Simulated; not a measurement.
# O6F4K6, a composed functional: a self-consistent calculation at fixed positions

Program: an electronic-structure code (development build), plane waves with its own PAW datasets. The cell is a known structure type with other elements put in, at an estimated volume, with no exact symmetry. It was generated, and needn't be a real material.

## Input

Lengths are in Å, energies in eV and positions fractional. Keys for the starting density, mixing and convergence are left out.

```yaml
crystal:
  lattice:
    - [3.72505595, 2.21568265, 5.48723203]
    - [-3.85137, 2.29963744, 5.54007346]
    - [0.00954983, -4.44808944, 5.48730313]
  atoms:
    - { symbol: O, position: [0.921303, 0.752562, 0.577801] }
    - { symbol: O, position: [0.57824, 0.920179, 0.751702] }
    - { symbol: O, position: [0.749893, 0.577819, 0.922387] }
    - { symbol: O, position: [0.078256, 0.249127, 0.419974] }
    - { symbol: O, position: [0.421454, 0.075808, 0.254441] }
    - { symbol: O, position: [0.251767, 0.423312, 0.075272] }
    - { symbol: F, position: [0.998462, 0.999352, 0.002224] }
    - { symbol: F, position: [0.502489, 0.499969, 0.498625] }
    - { symbol: K, position: [0.316024, 0.754458, 0.182719] }
    - { symbol: K, position: [0.183759, 0.317172, 0.750644] }
    - { symbol: K, position: [0.758431, 0.178782, 0.317952] }
    - { symbol: K, position: [0.68395, 0.25834, 0.808739] }
    - { symbol: K, position: [0.813555, 0.680304, 0.253735] }
    - { symbol: K, position: [0.24979, 0.817604, 0.68194] }
    - { symbol: F, position: [0.750291, 0.74967, 0.74854] }
    - { symbol: F, position: [0.248583, 0.251304, 0.247949] }
kpoints:
  mp_grid: { grid: [3, 3, 3], shift: [0.0, 0.0, 0.0] }
magnetization:
  spin_polarized: false
scf:
  occupations: { method: fermi_dirac }
  lower_state_search: "off"
hamiltonian:
  pseudopotentials: { kind: paw }
  xc: { exchange: { slater: 0.42, rpw86: 0.58 }, correlation: pbe }
basis:
  ecutwfc: 420
```

## Result

- Free energy: -15690.4071 eV per cell, -980.6504 eV per atom (its zero depends on the PAW datasets)
- Energy extrapolated to zero smearing: -15690.2710 eV per cell
- Valence electrons: 118
- k-points at the start of the run: 14
- Spin: not polarised

Electrons near each atom are the smooth valence density's integral over a sphere (radii in Å: O 0.95, F 0.96, K 1.40). The spheres may overlap, only waves up to 11 Å⁻¹ are summed, and the values aren't ionic charges.

| Atom | Electrons |
|---|---|
| O 1 | 5.88 |
| O 2 | 5.89 |
| O 3 | 5.79 |
| O 4 | 5.87 |
| O 5 | 5.83 |
| O 6 | 5.79 |
| F 7 | 6.66 |
| F 8 | 6.66 |
| K 9 | 7.85 |
| K 10 | 7.84 |
| K 11 | 7.85 |
| K 12 | 7.85 |
| K 13 | 7.85 |
| K 14 | 7.85 |
| F 15 | 7.56 |
| F 16 | 7.52 |

Long-wave Fourier components of the smooth valence density, as its integral over the cell times exp(-iG·r), in electrons:

| h k l | d, Å | Re | Im |
|---|---|---|---|
| 0 1 0 | 6.209 | -0.10 | 0.21 |
| 0 0 1 | 6.195 | -0.52 | -0.02 |
| 1 0 0 | 6.059 | 0.30 | 0.21 |
| 1 1 1 | 5.504 | -0.65 | 0.07 |
| 1 1 0 | 5.224 | -8.32 | -1.04 |
| 0 1 1 | 5.144 | -8.85 | -0.54 |
| 1 0 1 | 5.142 | -8.73 | -1.01 |
| 0 1 -1 | 3.887 | 12.4 | 0.69 |
| 1 0 -1 | 3.813 | 13.0 | -0.20 |
| 1 -1 0 | 3.787 | 13.3 | 0.06 |
| 1 2 1 | 3.534 | 32.2 | -0.63 |
| 1 1 2 | 3.503 | 32.1 | -0.13 |
| 2 1 1 | 3.477 | 31.7 | -0.42 |
| 1 1 -1 | 3.290 | 0.21 | -0.05 |

This state isn't known to be the ground state.
